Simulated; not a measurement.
# H16Br16, a composed functional: a self-consistent calculation at fixed positions

Program: an electronic-structure code (development build), plane waves with its own PAW datasets. The cell is a crystal's, with a point defect. It was generated, and needn't be a real material.

## Input

Lengths are in Å, energies in eV and positions fractional. Keys for the starting density, mixing and convergence are left out.

```yaml
crystal:
  lattice:
    - [-5.862632, 5.808396, 11.755024]
    - [5.842581, 0.015746, 5.859613]
    - [-0.0048, 5.726704, -5.839066]
  atoms:
    - { symbol: H, position: [0.993169, 0.020588, 0.030578] }
    - { symbol: H, position: [0.993408, 0.47942, 0.998188] }
    - { symbol: H, position: [0.246278, 0.237738, 0.243224] }
    - { symbol: H, position: [0.244499, 0.791298, 0.257295] }
    - { symbol: H, position: [0.49812, 0.504214, 0.515787] }
    - { symbol: H, position: [0.513595, 0.993725, 0.994614] }
    - { symbol: H, position: [0.509999, 0.012096, 0.487462] }
    - { symbol: Br, position: [0.496468, 0.485914, 0.007799] }
    - { symbol: H, position: [0.748474, 0.772136, 0.765962] }
    - { symbol: H, position: [0.738969, 0.249418, 0.232569] }
    - { symbol: H, position: [0.777793, 0.201269, 0.770267] }
    - { symbol: H, position: [0.751014, 0.746435, 0.249988] }
    - { symbol: H, position: [0.000482, 0.510408, 0.498396] }
    - { symbol: H, position: [0.985032, 0.993451, 0.474755] }
    - { symbol: H, position: [0.274298, 0.74037, 0.75543] }
    - { symbol: H, position: [0.258072, 0.227513, 0.738119] }
    - { symbol: Br, position: [0.384677, 0.852555, 0.621372] }
    - { symbol: Br, position: [0.361839, 0.386881, 0.633707] }
    - { symbol: Br, position: [0.62707, 0.119655, 0.897226] }
    - { symbol: Br, position: [0.635279, 0.620511, 0.85534] }
    - { symbol: Br, position: [0.871031, 0.362288, 0.110457] }
    - { symbol: Br, position: [0.879641, 0.895525, 0.615772] }
    - { symbol: Br, position: [0.880189, 0.864816, 0.123822] }
    - { symbol: Br, position: [0.87456, 0.367742, 0.640858] }
    - { symbol: Br, position: [0.128085, 0.623573, 0.391175] }
    - { symbol: Br, position: [0.116378, 0.143136, 0.893441] }
    - { symbol: Br, position: [0.137784, 0.10268, 0.35202] }
    - { symbol: Br, position: [0.114024, 0.600269, 0.861271] }
    - { symbol: H, position: [0.351419, 0.397077, 0.094452] }
    - { symbol: Br, position: [0.377998, 0.878531, 0.088182] }
    - { symbol: Br, position: [0.638066, 0.57531, 0.320556] }
    - { symbol: Br, position: [0.625069, 0.134345, 0.367914] }
kpoints:
  mp_grid: { grid: [2, 3, 3], shift: [0.0, 0.5, 0.0] }
magnetization:
  spin_polarized: false
scf:
  occupations: { method: fermi_dirac }
  lower_state_search: "off"
hamiltonian:
  pseudopotentials: { kind: paw }
  xc: { exchange: { slater: 0.29, b88: 0.71 }, correlation: pbe }
total_charge: -2
basis:
  ecutwfc: 420
```

## Result

- Free energy: -44277.3225 eV per cell, -1383.6663 eV per atom (its zero depends on the PAW datasets)
- Energy extrapolated to zero smearing: -44277.0852 eV per cell
- Valence electrons: 130
- k-points at the start of the run: 10
- Spin: not polarised

Electrons near each atom are the smooth valence density's integral over a sphere (radii in Å: H 0.66, Br 1.40). The spheres may overlap, only waves up to 11 Å⁻¹ are summed, and the values aren't ionic charges.

| Atom | Electrons |
|---|---|
| H 1 | 0.34 |
| H 2 | 0.32 |
| H 3 | 0.35 |
| H 4 | 0.35 |
| H 5 | 0.36 |
| H 6 | 0.34 |
| H 7 | 0.38 |
| Br 8 | 5.82 |
| H 9 | 0.36 |
| H 10 | 0.35 |
| H 11 | 0.35 |
| H 12 | 0.35 |
| H 13 | 0.35 |
| H 14 | 0.34 |
| H 15 | 0.34 |
| H 16 | 0.36 |
| Br 17 | 5.82 |
| Br 18 | 5.82 |
| Br 19 | 5.83 |
| Br 20 | 5.83 |
| Br 21 | 5.82 |
| Br 22 | 5.81 |
| Br 23 | 5.82 |
| Br 24 | 5.84 |
| Br 25 | 5.83 |
| Br 26 | 5.83 |
| Br 27 | 5.80 |
| Br 28 | 5.83 |
| H 29 | 0.41 |
| Br 30 | 5.83 |
| Br 31 | 5.85 |
| Br 32 | 5.82 |

Long-wave Fourier components of the smooth valence density, as its integral over the cell times exp(-iG·r), in electrons:

| h k l | d, Å | Re | Im |
|---|---|---|---|
| 1 0 0 | 13.497 | -0.45 | 4.79 |
| 1 1 -1 | 7.040 | 5.02 | -4.42 |
| 0 1 0 | 7.039 | -2.75 | 0.74 |
| 0 0 1 | 6.938 | 5.54 | 3.31 |
| 2 0 0 | 6.748 | 3.50 | -4.24 |
| 1 1 0 | 6.729 | 6.69 | -4.39 |
| 0 1 -1 | 6.705 | -2.84 | 4.24 |
| 1 0 -1 | 6.697 | -6.53 | 5.66 |
| 2 1 -1 | 5.863 | -9.06 | -4.49 |
| 1 -1 0 | 5.846 | -0.72 | 0.59 |
| 1 0 1 | 5.751 | 0.15 | 2.46 |
| 2 0 -1 | 5.361 | 12.4 | -4.83 |
| 2 1 0 | 5.348 | -7.76 | 5.50 |
| 1 -1 1 | 5.323 | -4.05 | 1.05 |

This state isn't known to be the ground state.
